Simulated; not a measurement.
# K4Os2O3Cl8, r2SCAN +U: a self-consistent calculation at fixed positions

Program: an electronic-structure code (development build), plane waves with its own PAW datasets. The cell is a crystal's, with a point defect. It was generated, and needn't be a real material.

## Input

Lengths are in Å, energies in eV and positions fractional. Keys for the starting density, mixing and convergence are left out.

```yaml
crystal:
  lattice:
    - [-7.399161, 0.201402, 8.993473]
    - [3.62556, -3.604977, 4.357172]
    - [3.530185, 3.615628, 4.441864]
  atoms:
    - { symbol: K, position: [0.127131, 0.619534, 0.619216] }
    - { symbol: K, position: [0.618813, 0.125392, 0.122046] }
    - { symbol: K, position: [0.376269, 0.879181, 0.875918] }
    - { symbol: K, position: [0.879483, 0.36918, 0.378001] }
    - { symbol: Os, position: [0.999449, 0.999445, 0.003026] }
    - { symbol: Os, position: [0.50239, 0.493187, 0.507623] }
    - { symbol: O, position: [0.599957, 0.596674, 0.600737] }
    - { symbol: O, position: [0.399328, 0.398546, 0.398256] }
    - { symbol: O, position: [0.898057, 0.899284, 0.897192] }
    - { symbol: Cl, position: [0.378653, 0.386369, 0.859302] }
    - { symbol: Cl, position: [0.87988, 0.881346, 0.357715] }
    - { symbol: Cl, position: [0.118014, 0.636744, 0.127958] }
    - { symbol: Cl, position: [0.619305, 0.135405, 0.621654] }
    - { symbol: Cl, position: [0.118255, 0.110989, 0.643498] }
    - { symbol: Cl, position: [0.618747, 0.613746, 0.141975] }
    - { symbol: Cl, position: [0.382551, 0.862659, 0.377961] }
    - { symbol: Cl, position: [0.883643, 0.364638, 0.867871] }
kpoints:
  mp_grid: { grid: [2, 3, 3], shift: [0.5, 0.0, 0.5] }
magnetization:
  spin_polarized: false
scf:
  occupations: { method: gaussian, width: 0.2496 }
  lower_state_search: "off"
hamiltonian:
  pseudopotentials: { kind: paw }
  xc: r2scan
  hubbard:
    projectors: all-electron-ortho-atomic
    sites: [{ species: Os, l: d, u_eff: 0.92 }]
basis:
  ecutwfc: 500
```

## Result

- Free energy: -39351.9188 eV per cell, -2314.8188 eV per atom (its zero depends on the PAW datasets)
- Energy extrapolated to zero smearing: -39351.7751 eV per cell
- Valence electrons: 142
- k-points at the start of the run: 9
- Spin: not polarised

Electrons near each atom are the smooth valence density's integral over a sphere (radii in Å: K 1.40, Os 1.40, O 0.95, Cl 1.28). The spheres may overlap, only waves up to 11 Å⁻¹ are summed, and the values aren't ionic charges.

| Atom | Electrons |
|---|---|
| K 1 | 7.79 |
| K 2 | 7.79 |
| K 3 | 7.79 |
| K 4 | 7.79 |
| Os 5 | 14.88 |
| Os 6 | 15.44 |
| O 7 | 5.66 |
| O 8 | 5.58 |
| O 9 | 5.55 |
| Cl 10 | 6.24 |
| Cl 11 | 6.23 |
| Cl 12 | 6.21 |
| Cl 13 | 6.21 |
| Cl 14 | 6.24 |
| Cl 15 | 6.22 |
| Cl 16 | 6.20 |
| Cl 17 | 6.20 |

Eigenvalues of the Hubbard occupation matrices (for one spin):

- Os 5 5d: 0.39 0.42 0.67 0.74 0.99
- Os 6 5d: 0.48 0.49 0.52 0.52 0.99

Long-wave Fourier components of the smooth valence density, as its integral over the cell times exp(-iG·r), in electrons:

| h k l | d, Å | Re | Im |
|---|---|---|---|
| 1 0 0 | 11.410 | -4.83 | 3.39 |
| 0 1 0 | 6.068 | -4.51 | 2.53 |
| 0 0 1 | 6.039 | -5.00 | 3.87 |
| 2 0 0 | 5.705 | 36.0 | 5.29 |
| 1 0 1 | 5.668 | 32.8 | 4.59 |
| 0 1 1 | 5.558 | 34.6 | 5.35 |
| 1 1 0 | 5.541 | 33.5 | 6.02 |
| 1 1 1 | 5.439 | 2.12 | 5.51 |
| 1 -1 0 | 5.191 | 13.9 | -0.43 |
| 1 0 -1 | 5.058 | 13.9 | 0.42 |
| 1 -1 -1 | 4.647 | -3.52 | -3.44 |
| 2 0 1 | 4.464 | 1.66 | 5.11 |
| 2 1 1 | 4.446 | 26.1 | 2.24 |
| 2 1 0 | 4.330 | 2.03 | 4.69 |

This state isn't known to be the ground state.
